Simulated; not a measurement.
# Sc3Ag3Al3, a composed functional: a self-consistent calculation at fixed positions

Program: an electronic-structure code (development build), plane waves with its own PAW datasets. The cell is a known structure type with other elements put in, then strained and with its atoms displaced. It was generated, and needn't be a real material.

## Input

Lengths are in Å, energies in eV and positions fractional. Keys for the starting density, mixing and convergence are left out.

```yaml
crystal:
  lattice:
    - [3.136939, 5.562163, 0.057091]
    - [-3.366771, 5.694857, 0.162821]
    - [-0.064779, 0.07779, 4.142132]
  atoms:
    - { symbol: Sc, position: [0.550901, 0.453546, 0.506922] }
    - { symbol: Sc, position: [0.444755, 0.995998, 0.490662] }
    - { symbol: Sc, position: [0.017923, 0.543104, 0.504095] }
    - { symbol: Ag, position: [0.231691, 0.758276, 0.010164] }
    - { symbol: Ag, position: [0.768509, 0.003829, 0.00763] }
    - { symbol: Ag, position: [0.022945, 0.22302, 0.008419] }
    - { symbol: Al, position: [0.650947, 0.670755, 0.998073] }
    - { symbol: Al, position: [0.328144, 0.348305, 0.009931] }
    - { symbol: Al, position: [0.002643, 0.00678, 0.492671] }
kpoints:
  mp_grid: { grid: [3, 3, 4], shift: [0.0, 0.5, 0.5] }
magnetization:
  spin_polarized: false
scf:
  occupations: { method: methfessel_paxton, width: 0.279 }
  lower_state_search: "off"
hamiltonian:
  pseudopotentials: { kind: paw }
  xc:
    exchange: { pbe: { weight: 1.0, kappa: 1.239, mu: 0.1597 } }
    correlation: pbe
basis:
  ecutwfc: 420
```

## Result

- Free energy: -30591.0349 eV per cell, -3399.0039 eV per atom (its zero depends on the PAW datasets)
- Energy extrapolated to zero smearing: -30591.0432 eV per cell
- Valence electrons: 99
- k-points at the start of the run: 18
- Spin: not polarised

Electrons near each atom are the smooth valence density's integral over a sphere (radii in Å: Sc 1.40, Ag 1.40, Al 1.40). The spheres may overlap, only waves up to 11 Å⁻¹ are summed, and the values aren't ionic charges.

| Atom | Electrons |
|---|---|
| Sc 1 | 9.64 |
| Sc 2 | 9.61 |
| Sc 3 | 9.62 |
| Ag 4 | 18.53 |
| Ag 5 | 18.43 |
| Ag 6 | 18.45 |
| Al 7 | 2.40 |
| Al 8 | 2.55 |
| Al 9 | 2.47 |

Long-wave Fourier components of the smooth valence density, as its integral over the cell times exp(-iG·r), in electrons:

| h k l | d, Å | Re | Im |
|---|---|---|---|
| 0 1 0 | 5.726 | 11.9 | -0.12 |
| 1 1 0 | 5.622 | 11.8 | 0.62 |
| 1 0 0 | 5.531 | 12.0 | -3.83 |
| 0 0 1 | 4.138 | 22.8 | -2.55 |
| 0 1 1 | 3.430 | 21.7 | -1.84 |
| 1 1 1 | 3.394 | 20.2 | 0.44 |
| 1 0 -1 | 3.326 | 21.6 | -0.38 |
| 1 2 0 | 3.304 | -16.2 | 15.4 |
| 1 0 1 | 3.301 | 20.4 | -1.64 |
| 0 1 -1 | 3.283 | 21.0 | 1.55 |
| 1 1 -1 | 3.275 | 20.2 | 1.37 |
| 1 -1 0 | 3.249 | -13.0 | 16.9 |
| 2 1 0 | 3.192 | -16.9 | -12.9 |
| 0 2 0 | 2.863 | 4.82 | -2.85 |

This state isn't known to be the ground state.
